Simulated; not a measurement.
# O7Ca2Ta2La, a composed functional: a self-consistent calculation at fixed positions

Program: an electronic-structure code (development build), plane waves with its own PAW datasets. The cell is a known structure type with other elements put in, then strained and with its atoms displaced. It was generated, and needn't be a real material.

## Input

Lengths are in Å, energies in eV and positions fractional. Keys for the starting density, mixing and convergence are left out.

```yaml
crystal:
  lattice:
    - [-0.007029, 4.223529, -0.002639]
    - [4.231692, -0.007029, -0.008759]
    - [2.133632, 2.114666, -10.277064]
  atoms:
    - { symbol: O, position: [0.281389, 0.284164, 0.419015] }
    - { symbol: O, position: [0.721616, 0.697758, 0.569204] }
    - { symbol: O, position: [0.505712, 0.499264, 0.000379] }
    - { symbol: Ca, position: [0.749616, 0.255104, 0.506058] }
    - { symbol: Ca, position: [0.237637, 0.755948, 0.498145] }
    - { symbol: O, position: [0.602279, 0.107318, 0.800207] }
    - { symbol: O, position: [0.107959, 0.578574, 0.800314] }
    - { symbol: O, position: [0.39351, 0.8823, 0.196814] }
    - { symbol: O, position: [0.905798, 0.398199, 0.191484] }
    - { symbol: Ta, position: [0.36994, 0.40864, 0.225057] }
    - { symbol: Ta, position: [0.604322, 0.625222, 0.774244] }
    - { symbol: La, position: [0.019103, 0.979867, 0.005195] }
kpoints:
  mp_grid: { grid: [4, 4, 2], shift: [0.0, 0.5, 0.5] }
magnetization:
  spin_polarized: false
scf:
  occupations: { method: gaussian, width: 0.1464 }
  lower_state_search: "off"
hamiltonian:
  pseudopotentials: { kind: paw }
  xc: { exchange: r2scan, correlation: pbesol }
basis:
  ecutwfc: 500
```

## Result

- Free energy: -33841.1526 eV per cell, -2820.0960 eV per atom (its zero depends on the PAW datasets)
- Energy extrapolated to zero smearing: -33841.0882 eV per cell
- Valence electrons: 99
- k-points at the start of the run: 16
- Spin: not polarised

Electrons near each atom are the smooth valence density's integral over a sphere (radii in Å: O 0.95, Ca 1.40, Ta 1.40, La 1.40). The spheres may overlap, only waves up to 11 Å⁻¹ are summed, and the values aren't ionic charges.

| Atom | Electrons |
|---|---|
| O 1 | 5.84 |
| O 2 | 5.84 |
| O 3 | 5.63 |
| Ca 4 | 8.84 |
| Ca 5 | 8.82 |
| O 6 | 5.69 |
| O 7 | 5.69 |
| O 8 | 5.72 |
| O 9 | 5.70 |
| Ta 10 | 11.32 |
| Ta 11 | 11.13 |
| La 12 | 7.95 |

Long-wave Fourier components of the smooth valence density, as its integral over the cell times exp(-iG·r), in electrons:

| h k l | d, Å | Re | Im |
|---|---|---|---|
| 0 0 1 | 10.271 | -1.91 | -0.30 |
| 0 0 2 | 5.136 | -1.23 | -1.15 |
| 0 1 1 | 4.148 | -13.0 | 1.25 |
| 0 1 0 | 4.141 | -16.3 | 1.66 |
| 1 0 1 | 4.138 | -16.5 | -2.37 |
| 1 0 0 | 4.136 | -13.3 | -1.97 |
| 0 1 2 | 3.606 | 15.2 | 0.59 |
| 1 0 2 | 3.597 | 15.9 | 0.45 |
| 0 1 -1 | 3.593 | 12.6 | 0.01 |
| 1 0 -1 | 3.593 | 14.9 | 0.30 |
| 0 0 3 | 3.424 | -27.5 | -1.12 |
| 1 -1 0 | 2.994 | 0.73 | 1.05 |
| 1 1 1 | 2.984 | 1.15 | -0.70 |
| 0 1 3 | 2.954 | 3.31 | -1.69 |

This state isn't known to be the ground state.
